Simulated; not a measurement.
# V2Zn2F10, r2SCAN: a self-consistent calculation at fixed positions

Program: an electronic-structure code (development build), plane waves with its own PAW datasets. The cell is a known structure type with other elements put in, at an estimated volume. It was generated, and needn't be a real material.

## Input

Lengths are in Å, energies in eV and positions fractional. Keys for the starting density, mixing and convergence are left out.

```yaml
crystal:
  lattice:
    - [4.449359, 3.160672, 0.0]
    - [4.449359, -3.160672, 0.0]
    - [3.188255, 0.0, -6.696345]
  atoms:
    - { symbol: V, position: [0.0, 0.0, 0.0] }
    - { symbol: V, position: [0.0, 0.0, 0.5] }
    - { symbol: Zn, position: [0.4993, 0.5007, 0.75] }
    - { symbol: Zn, position: [0.5007, 0.4993, 0.25] }
    - { symbol: F, position: [0.8943, 0.1057, 0.75] }
    - { symbol: F, position: [0.1057, 0.8943, 0.25] }
    - { symbol: F, position: [0.7407, 0.3203, 0.0293] }
    - { symbol: F, position: [0.6797, 0.2593, 0.4707] }
    - { symbol: F, position: [0.2593, 0.6797, 0.9707] }
    - { symbol: F, position: [0.3203, 0.7407, 0.5293] }
    - { symbol: F, position: [0.2853, 0.2079, 0.897] }
    - { symbol: F, position: [0.7921, 0.7147, 0.603] }
    - { symbol: F, position: [0.7147, 0.7921, 0.103] }
    - { symbol: F, position: [0.2079, 0.2853, 0.397] }
kpoints:
  mp_grid: { grid: [4, 4, 3], shift: [0.5, 0.5, 0.0] }
magnetization:
  spin_polarized: false
scf:
  occupations: { method: fermi_dirac }
  lower_state_search: "off"
hamiltonian:
  pseudopotentials: { kind: paw }
  xc: r2scan
basis:
  ecutwfc: 500
```

## Result

- Free energy: -20591.1624 eV per cell, -1470.7973 eV per atom (its zero depends on the PAW datasets)
- Energy extrapolated to zero smearing: -20590.8704 eV per cell
- Valence electrons: 120
- k-points at the start of the run: 16
- Spin: not polarised

Electrons near each atom are the smooth valence density's integral over a sphere (radii in Å: V 1.40, Zn 1.40, F 0.96). The spheres may overlap, only waves up to 11 Å⁻¹ are summed, and the values aren't ionic charges.

| Atom | Electrons |
|---|---|
| V 1 | 12.83 |
| V 2 | 12.83 |
| Zn 3 | 11.07 |
| Zn 4 | 11.07 |
| F 5 | 6.77 |
| F 6 | 6.77 |
| F 7 | 6.77 |
| F 8 | 6.77 |
| F 9 | 6.77 |
| F 10 | 6.77 |
| F 11 | 6.72 |
| F 12 | 6.72 |
| F 13 | 6.72 |
| F 14 | 6.72 |

Long-wave Fourier components of the smooth valence density, as its integral over the cell times exp(-iG·r), in electrons:

| h k l | d, Å | Re | Im |
|---|---|---|---|
| 0 1 0 | 4.968 | 5.29 | 0.00 |
| 1 0 0 | 4.968 | 5.29 | 0.00 |
| 0 1 1 | 4.621 | 3.55 | 0.00 |
| 1 0 1 | 4.621 | -3.55 | 0.00 |
| 1 1 0 | 4.017 | 48.1 | 0.00 |
| 0 1 -1 | 3.562 | -2.71 | 0.00 |
| 1 0 -1 | 3.562 | 2.71 | 0.00 |
| 1 1 2 | 3.385 | -0.07 | 0.00 |
| 0 0 2 | 3.348 | 16.3 | 0.00 |
| 1 0 2 | 3.198 | 41.8 | 0.00 |
| 0 1 2 | 3.198 | 41.8 | 0.00 |
| 1 -1 0 | 3.161 | 36.9 | 0.00 |
| 1 -1 1 | 2.858 | -6.43 | 0.00 |
| 1 -1 -1 | 2.858 | 6.43 | 0.00 |

This state isn't known to be the ground state.
